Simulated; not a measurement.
# Hg4Cd3Br4S4, PBE: a self-consistent calculation at fixed positions

Program: an electronic-structure code (development build), plane waves with its own PAW datasets. The cell is a crystal's, with a point defect. It was generated, and needn't be a real material.

## Input

Lengths are in Å, energies in eV and positions fractional. Keys for the starting density, mixing and convergence are left out.

```yaml
crystal:
  lattice:
    - [9.220502, 0.050855, 0.06306]
    - [4.558384, -9.244484, -0.018407]
    - [-0.032288, -0.02507, -4.677272]
  atoms:
    - { symbol: Hg, position: [0.712375, 0.000752, 0.487314] }
    - { symbol: Hg, position: [0.267362, 0.006781, 0.535195] }
    - { symbol: Hg, position: [0.863057, 0.284506, 0.483121] }
    - { symbol: Hg, position: [0.142645, 0.697706, 0.501754] }
    - { symbol: Cd, position: [0.556889, 0.302375, 0.021581] }
    - { symbol: Cd, position: [0.861853, 0.723362, 0.975305] }
    - { symbol: Cd, position: [0.13775, 0.301743, 0.075986] }
    - { symbol: Br, position: [0.737638, 0.51329, 0.038485] }
    - { symbol: Br, position: [0.2625, 0.494619, 0.987457] }
    - { symbol: Br, position: [0.523999, 0.000431, 0.973151] }
    - { symbol: Br, position: [0.012626, 0.022954, 0.977875] }
    - { symbol: S, position: [0.619293, 0.253887, 0.542222] }
    - { symbol: S, position: [0.385399, 0.732516, 0.493026] }
    - { symbol: S, position: [0.86237, 0.756279, 0.496846] }
    - { symbol: S, position: [0.130734, 0.261409, 0.519427] }
kpoints:
  mp_grid: { grid: [2, 2, 4], shift: [0.5, 0.5, 0.0] }
magnetization:
  spin_polarized: true
scf:
  occupations: { method: methfessel_paxton, width: 0.0745 }
hamiltonian:
  pseudopotentials: { kind: paw }
  xc: pbe
total_charge: -1
basis:
  ecutwfc: 420
```

## Result

- Free energy: -94750.3044 eV per cell, -6316.6870 eV per atom (its zero depends on the PAW datasets)
- Energy extrapolated to zero smearing: -94750.3041 eV per cell
- Valence electrons: 193
- k-points at the start of the run: 8
- Spin: collinear, with every site's spin moment under 0.01 μB

Electrons near each atom are the smooth valence density's integral over a sphere (radii in Å: Hg 1.40, Cd 1.40, Br 1.40, S 1.32). The spheres may overlap, only waves up to 11 Å⁻¹ are summed, and the values aren't ionic charges.

| Atom | Electrons |
|---|---|
| Hg 1 | 18.77 |
| Hg 2 | 18.60 |
| Hg 3 | 18.66 |
| Hg 4 | 18.67 |
| Cd 5 | 18.90 |
| Cd 6 | 18.89 |
| Cd 7 | 18.99 |
| Br 8 | 6.06 |
| Br 9 | 6.16 |
| Br 10 | 6.09 |
| Br 11 | 6.05 |
| S 12 | 5.57 |
| S 13 | 5.21 |
| S 14 | 5.70 |
| S 15 | 5.73 |

Long-wave Fourier components of the smooth valence density, as its integral over the cell times exp(-iG·r), in electrons:

| h k l | d, Å | Re | Im |
|---|---|---|---|
| 0 1 0 | 9.269 | 11.3 | -19.2 |
| 1 0 0 | 8.291 | 22.2 | 6.44 |
| 1 1 0 | 8.219 | -7.61 | 17.5 |
| 1 -1 0 | 5.159 | -13.8 | -11.6 |
| 1 2 0 | 5.107 | -36.1 | -16.4 |
| 0 0 1 | 4.677 | -14.0 | -4.51 |
| 0 2 0 | 4.635 | -34.9 | 8.37 |
| 2 1 0 | 4.610 | -40.4 | -11.6 |
| 0 1 1 | 4.193 | -44.7 | -5.27 |
| 0 1 -1 | 4.158 | -22.4 | -19.4 |
| 2 0 0 | 4.146 | -27.6 | -15.8 |
| 2 2 0 | 4.109 | -22.3 | 6.46 |
| 1 0 -1 | 4.104 | -9.89 | 9.83 |
| 1 1 -1 | 4.078 | -26.3 | 11.1 |

This state isn't known to be the ground state.
